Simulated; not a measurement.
# HF2Na, a composed functional: a self-consistent calculation at fixed positions

Program: an electronic-structure code (development build), plane waves with its own PAW datasets. The cell matches entry 1541847 of the Crystallography Open Database, at 0.980 times its volume per atom.

## Input

Lengths are in Å, energies in eV and positions fractional. Keys for the starting density, mixing and convergence are left out.

```yaml
crystal:
  lattice:
    - [1.725258, 2.988232, 0.0]
    - [-1.725258, 2.988232, 0.0]
    - [0.0, -1.992151, 4.552346]
  atoms:
    - { symbol: H, position: [0.5, 0.5, 0.5] }
    - { symbol: F, position: [0.4176, 0.4176, 0.2528] }
    - { symbol: F, position: [0.5824, 0.5824, 0.7472] }
    - { symbol: Na, position: [0.0, 0.0, 0.0] }
kpoints:
  mp_grid: { grid: [6, 6, 4], shift: [0.5, 0.5, 0.0] }
magnetization:
  spin_polarized: false
scf:
  occupations: { method: fermi_dirac }
  lower_state_search: "off"
hamiltonian:
  pseudopotentials: { kind: paw }
  xc: { exchange: { b88: 0.3, rpw86: 0.7 }, correlation: pbe }
basis:
  ecutwfc: 420
```

## Result

- Free energy: -3139.9561 eV per cell, -784.9890 eV per atom (its zero depends on the PAW datasets)
- Energy extrapolated to zero smearing: -3139.9561 eV per cell
- Valence electrons: 24
- k-points at the start of the run: 45
- Spin: not polarised

Electrons near each atom are the smooth valence density's integral over a sphere (radii in Å: H 0.66, F 0.96, Na 1.40). The spheres may overlap, only waves up to 11 Å⁻¹ are summed, and the values aren't ionic charges.

| Atom | Electrons |
|---|---|
| H 1 | 0.95 |
| F 2 | 6.79 |
| F 3 | 6.79 |
| Na 4 | 8.42 |

Long-wave Fourier components of the smooth valence density, as its integral over the cell times exp(-iG·r), in electrons:

| h k l | d, Å | Re | Im |
|---|---|---|---|
| 0 0 1 | 4.552 | 6.75 | 0.00 |
| 1 0 0 | 2.919 | -3.31 | 0.00 |
| 0 1 0 | 2.919 | -3.31 | 0.00 |
| 1 1 -1 | 2.919 | -3.31 | 0.00 |
| 0 1 -1 | 2.738 | 12.2 | 0.00 |
| 1 0 -1 | 2.738 | 12.2 | 0.00 |
| 1 1 0 | 2.738 | 12.2 | 0.00 |
| 0 0 2 | 2.276 | -3.01 | 0.00 |
| 0 1 1 | 2.249 | 1.81 | 0.00 |
| 1 0 1 | 2.249 | 1.81 | 0.00 |
| 1 1 -2 | 2.249 | 1.81 | 0.00 |
| 0 1 -2 | 2.016 | 12.0 | 0.00 |
| 1 1 1 | 2.016 | 12.0 | 0.00 |
| 1 0 -2 | 2.016 | 12.0 | 0.00 |

This state isn't known to be the ground state.
